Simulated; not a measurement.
# B2Ru3Er, r2SCAN +U: a self-consistent calculation at fixed positions

Program: an electronic-structure code (development build), plane waves with its own PAW datasets. The cell matches entry 1510672 of the Crystallography Open Database, at 0.996 times its volume per atom.

## Input

Lengths are in Å, energies in eV and positions fractional. Keys for the starting density, mixing and convergence are left out.

```yaml
crystal:
  lattice:
    - [5.4587044, 0.0, 0.0]
    - [-2.7293522, 4.7273758, 0.0]
    - [0.0, 0.0, 3.01242202]
  atoms:
    - { symbol: B, position: [0.3333, 0.6667, 0.0] }
    - { symbol: B, position: [0.6666, 0.3333, 0.0] }
    - { symbol: Ru, position: [0.5, 0.0, 0.5] }
    - { symbol: Ru, position: [0.5, 0.5, 0.5] }
    - { symbol: Ru, position: [0.0, 0.5, 0.5] }
    - { symbol: Er, position: [0.0, 0.0, 0.0] }
kpoints:
  mp_grid: { grid: [4, 4, 6], shift: [0.0, 0.0, 0.0] }
magnetization:
  spin_polarized: true
scf:
  occupations: { method: fermi_dirac, width: 0.0689 }
hamiltonian:
  pseudopotentials: { kind: paw }
  xc: r2scan
  hubbard:
    projectors: all-electron-ortho-atomic
    sites:
      - { species: Er, l: f, u: 6.37, j: 0.51 }
      - { species: Ru, l: d, u: 3.95, j: 0.43 }
basis:
  ecutwfc: 500
```

## Result

- Free energy: -30078.5343 eV per cell, -5013.0891 eV per atom (its zero depends on the PAW datasets)
- Energy extrapolated to zero smearing: -30078.5219 eV per cell
- Valence electrons: 76
- k-points at the start of the run: 52 (the crystal's symmetry wasn't imposed)
- Spin: collinear
- Total spin moment of the cell: about -1.8 μB

Electrons near each atom are the smooth valence density's integral over a sphere (radii in Å: B 1.15, Ru 1.40, Er 1.40). The spheres may overlap, only waves up to 11 Å⁻¹ are summed, and the values aren't ionic charges. The spin moments are the program's own, from other spheres that don't overlap.

| Atom | Electrons | Spin moment, μB |
|---|---|---|
| B 1 | 3.15 | -0.05 |
| B 2 | 3.15 | -0.05 |
| Ru 3 | 15.63 | 0.49 |
| Ru 4 | 15.63 | 0.49 |
| Ru 5 | 15.63 | 0.49 |
| Er 6 | 19.86 | -3.20 |

Long-wave Fourier components of the smooth valence density, as its integral over the cell times exp(-iG·r), in electrons:

| h k l | d, Å | Re | Im |
|---|---|---|---|
| 1 0 0 | 4.727 | 2.87 | 0.00 |
| 1 -1 0 | 4.727 | 2.87 | 0.00 |
| 0 1 0 | 4.727 | 2.88 | 0.00 |
| 0 0 1 | 3.012 | -12.1 | 0.00 |
| 2 -1 0 | 2.729 | 6.68 | 0.00 |
| 1 1 0 | 2.729 | 6.68 | 0.00 |
| 1 -2 0 | 2.729 | 6.68 | 0.00 |
| 1 0 1 | 2.541 | 19.8 | 0.00 |
| 1 0 -1 | 2.541 | 19.8 | 0.00 |
| 1 -1 1 | 2.541 | 19.8 | 0.00 |
| 1 -1 -1 | 2.541 | 19.8 | 0.00 |
| 0 1 1 | 2.541 | 19.8 | 0.00 |
| 0 1 -1 | 2.541 | 19.8 | 0.00 |
| 2 0 0 | 2.364 | 33.3 | 0.00 |

This state isn't known to be the ground state. An open f shell has many self-consistent states, and a run often ends in a higher one.
